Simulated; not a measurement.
# Au4Se8Na4, a composed functional: a self-consistent calculation at fixed positions

Program: an electronic-structure code (development build), plane waves with its own PAW datasets. The cell is a known structure type with other elements put in, at an estimated volume, with no exact symmetry. It was generated, and needn't be a real material.

## Input

Lengths are in Å, energies in eV and positions fractional. Keys for the starting density, mixing and convergence are left out.

```yaml
crystal:
  lattice:
    - [6.94073704, 0.02579892, -0.11172126]
    - [0.03090255, 8.30112702, 0.01938268]
    - [-1.85734097, 0.00849877, 6.6929372]
  atoms:
    - { symbol: Au, position: [0.262181, 0.662232, 0.037876] }
    - { symbol: Au, position: [0.790935, 0.141575, 0.524998] }
    - { symbol: Au, position: [0.797003, 0.375282, 0.028058] }
    - { symbol: Au, position: [0.201251, 0.870952, 0.490881] }
    - { symbol: Se, position: [0.415195, 0.813346, 0.270573] }
    - { symbol: Se, position: [0.600663, 0.319917, 0.253325] }
    - { symbol: Se, position: [0.640421, 0.174485, 0.782573] }
    - { symbol: Se, position: [0.434527, 0.667642, 0.743183] }
    - { symbol: Na, position: [0.336654, 0.37886, 0.498032] }
    - { symbol: Na, position: [0.710217, 0.871295, 0.981086] }
    - { symbol: Na, position: [0.711292, 0.646325, 0.544945] }
    - { symbol: Na, position: [0.286836, 0.129039, 0.988954] }
    - { symbol: Se, position: [0.004406, 0.567999, 0.25371] }
    - { symbol: Se, position: [0.022942, 0.09119, 0.26782] }
    - { symbol: Se, position: [0.013682, 0.390976, 0.788797] }
    - { symbol: Se, position: [0.910277, 0.931286, 0.715934] }
kpoints:
  mp_grid: { grid: [3, 2, 3], shift: [0.5, 0.5, 0.5] }
magnetization:
  spin_polarized: false
scf:
  occupations: { method: fermi_dirac }
  lower_state_search: "off"
hamiltonian:
  pseudopotentials: { kind: paw }
  xc: { exchange: { pbe: 0.9, rpbe: 0.1 }, correlation: lda }
basis:
  ecutwfc: 420
```

## Result

- Free energy: -103035.0557 eV per cell, -6439.6910 eV per atom (its zero depends on the PAW datasets)
- Energy extrapolated to zero smearing: -103034.9985 eV per cell
- Valence electrons: 240
- k-points at the start of the run: 9
- Spin: not polarised

Electrons near each atom are the smooth valence density's integral over a sphere (radii in Å: Au 1.40, Se 1.40, Na 1.40). The spheres may overlap, only waves up to 11 Å⁻¹ are summed, and the values aren't ionic charges.

| Atom | Electrons |
|---|---|
| Au 1 | 18.09 |
| Au 2 | 18.20 |
| Au 3 | 18.06 |
| Au 4 | 17.85 |
| Se 5 | 15.62 |
| Se 6 | 15.22 |
| Se 7 | 15.29 |
| Se 8 | 15.05 |
| Na 9 | 8.25 |
| Na 10 | 8.34 |
| Na 11 | 8.35 |
| Na 12 | 8.25 |
| Se 13 | 15.00 |
| Se 14 | 15.01 |
| Se 15 | 14.95 |
| Se 16 | 15.31 |

Long-wave Fourier components of the smooth valence density, as the integral over the cell of the density times exp(-iG·r), in electrons:

| h k l | d, Å | Re | Im |
|---|---|---|---|
| 0 1 0 | 8.301 | 1.74 | -2.64 |
| 0 0 1 | 6.662 | -1.67 | -2.45 |
| 1 0 0 | 6.658 | 11.9 | 11.1 |
| 1 0 -1 | 5.561 | 15.6 | 2.36 |
| 1 1 0 | 5.215 | 55.1 | -7.64 |
| 0 1 1 | 5.208 | -21.4 | 2.54 |
| 0 1 -1 | 5.184 | -27.1 | -12.3 |
| 1 -1 0 | 5.172 | -42.8 | 17.2 |
| 1 1 -1 | 4.627 | -1.24 | -1.87 |
| 1 -1 -1 | 4.614 | 5.25 | -9.30 |
| 1 0 1 | 4.158 | -21.0 | -1.47 |
| 0 2 0 | 4.150 | -19.1 | 0.73 |
| 1 1 1 | 3.730 | -33.6 | -10.6 |
| 1 -1 1 | 3.705 | -45.5 | 14.5 |

This state isn't known to be the ground state.
